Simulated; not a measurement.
# Cs2FeF6Na, LDA: a self-consistent calculation at fixed positions

Program: an electronic-structure code (development build), plane waves with its own PAW datasets. The cell is strained, with displaced atoms. It was generated, and needn't be a real material.

## Input

Lengths are in Å, energies in eV and positions fractional. Keys for the starting density, mixing and convergence are left out.

```yaml
crystal:
  lattice:
    - [0.018085, 4.419215, 4.488432]
    - [4.496273, -0.068055, 4.574572]
    - [4.341961, 4.351043, 0.086257]
  atoms:
    - { symbol: Cs, position: [0.250532, 0.2525, 0.242209] }
    - { symbol: Cs, position: [0.748624, 0.748082, 0.751427] }
    - { symbol: Fe, position: [0.995325, 0.992581, 0.993726] }
    - { symbol: F, position: [0.775615, 0.219468, 0.213107] }
    - { symbol: F, position: [0.245633, 0.757403, 0.208731] }
    - { symbol: F, position: [0.211031, 0.776539, 0.790078] }
    - { symbol: F, position: [0.765105, 0.231738, 0.774913] }
    - { symbol: F, position: [0.211642, 0.222798, 0.776429] }
    - { symbol: F, position: [0.774191, 0.782965, 0.207895] }
    - { symbol: Na, position: [0.529379, 0.49568, 0.482787] }
kpoints:
  mp_grid: { grid: [4, 4, 4], shift: [0.5, 0.5, 0.0] }
magnetization:
  spin_polarized: false
scf:
  occupations: { method: fermi_dirac, width: 0.0152 }
  lower_state_search: "off"
hamiltonian:
  pseudopotentials: { kind: paw }
  xc: lda
basis:
  ecutwfc: 420
```

## Result

- Free energy: -21666.2680 eV per cell, -2166.6268 eV per atom (its zero depends on the PAW datasets)
- Energy extrapolated to zero smearing: -21666.2505 eV per cell
- Valence electrons: 85
- k-points at the start of the run: 32
- Spin: not polarised

Electrons near each atom are the smooth valence density's integral over a sphere (radii in Å: Cs 1.40, Fe 1.40, F 0.96, Na 1.40). The spheres may overlap, only waves up to 11 Å⁻¹ are summed, and the values aren't ionic charges.

| Atom | Electrons |
|---|---|
| Cs 1 | 6.68 |
| Cs 2 | 6.68 |
| Fe 3 | 16.12 |
| F 4 | 6.64 |
| F 5 | 6.62 |
| F 6 | 6.67 |
| F 7 | 6.64 |
| F 8 | 6.63 |
| F 9 | 6.66 |
| Na 10 | 8.23 |

Long-wave Fourier components of the smooth valence density, as the integral over the cell of the density times exp(-iG·r), in electrons:

| h k l | d, Å | Re | Im |
|---|---|---|---|
| 0 1 0 | 5.244 | 11.7 | 0.42 |
| 1 1 1 | 5.136 | 13.3 | 2.32 |
| 1 0 0 | 5.111 | 12.0 | 2.02 |
| 0 0 1 | 5.006 | 14.9 | -0.07 |
| 1 1 0 | 4.486 | 23.7 | 0.20 |
| 1 0 1 | 4.418 | 23.2 | 1.47 |
| 0 1 1 | 4.406 | 23.8 | 3.40 |
| 1 2 1 | 3.206 | 15.2 | 1.61 |
| 1 -1 0 | 3.169 | 14.4 | -0.45 |
| 2 1 1 | 3.149 | 14.4 | -0.24 |
| 0 1 -1 | 3.146 | 14.9 | 0.52 |
| 1 0 -1 | 3.084 | 14.8 | -3.59 |
| 1 1 2 | 3.073 | 15.0 | 2.39 |
| 1 2 0 | 2.733 | 1.36 | 2.22 |

This state isn't known to be the ground state. Spin polarisation was switched off, and a magnetic state may lie much lower.
